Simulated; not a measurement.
# H2C2B2, r2SCAN0: a self-consistent calculation at fixed positions

Program: an electronic-structure code (development build), plane waves with its own PAW datasets. The cell is a known structure type with other elements put in, then strained and with its atoms displaced. It was generated, and needn't be a real material.

## Input

Lengths are in Å, energies in eV and positions fractional. Keys for the starting density, mixing and convergence are left out.

```yaml
crystal:
  lattice:
    - [2.509464, -0.032192, 0.02315]
    - [1.324643, -5.518707, -0.0012]
    - [-0.02243, -0.0057, -2.481544]
  atoms:
    - { symbol: H, position: [0.914915, 0.175625, 0.760628] }
    - { symbol: H, position: [0.071304, 0.825137, 0.25712] }
    - { symbol: C, position: [0.308563, 0.3966, 0.246808] }
    - { symbol: C, position: [0.675648, 0.604868, 0.758325] }
    - { symbol: B, position: [0.462774, 0.069556, 0.225704] }
    - { symbol: B, position: [0.521712, 0.925291, 0.762066] }
kpoints:
  mp_grid: { grid: [5, 2, 5], shift: [0, 0, 0] }
magnetization:
  spin_polarized: false
scf:
  occupations: { method: fermi_dirac }
hamiltonian:
  pseudopotentials: { kind: paw }
  xc: r2scan0
total_charge: 2
basis:
  ecutwfc: 500
```

## Result

The hybrid ran on the mesh above. Its free energy and density were then corrected to a 7×3×7 mesh, by adding the change that an r2SCAN run showed between the two meshes.

- Free energy: -850.1513 eV per cell, -141.6919 eV per atom (its zero depends on the PAW datasets)
- Valence electrons: 14
- k-points at the start of the run: 26
- Spin: not polarised

Electrons near each atom are the smooth valence density's integral over a sphere (radii in Å: H 0.66, C 1.06, B 1.15). The spheres may overlap, only waves up to 11 Å⁻¹ are summed, and the values aren't ionic charges.

| Atom | Electrons |
|---|---|
| H 1 | 0.43 |
| H 2 | 0.44 |
| C 3 | 3.01 |
| C 4 | 3.03 |
| B 5 | 3.36 |
| B 6 | 3.40 |

Long-wave Fourier components of the smooth valence density, as its integral over the cell times exp(-iG·r), in electrons:

| h k l | d, Å | Re | Im |
|---|---|---|---|
| 0 1 0 | 5.501 | -0.23 | 0.09 |
| 0 2 0 | 2.751 | 1.87 | 0.05 |
| 0 0 1 | 2.481 | 0.40 | 0.02 |
| 1 1 0 | 2.459 | -1.97 | -0.14 |
| 1 0 0 | 2.432 | -2.42 | -0.12 |
| 0 1 1 | 2.266 | -1.40 | -0.03 |
| 0 1 -1 | 2.258 | 1.64 | -0.04 |
| 1 2 0 | 2.096 | 0.64 | -0.02 |
| 1 -1 0 | 2.046 | 0.85 | 0.07 |
| 0 2 1 | 1.847 | 1.69 | -0.10 |
| 0 2 -1 | 1.838 | -1.43 | -0.05 |
| 0 3 0 | 1.834 | 0.45 | 0.02 |
| 1 1 -1 | 1.762 | -1.91 | -0.11 |
| 1 0 -1 | 1.754 | 1.46 | 0.12 |

This state isn't known to be the ground state.
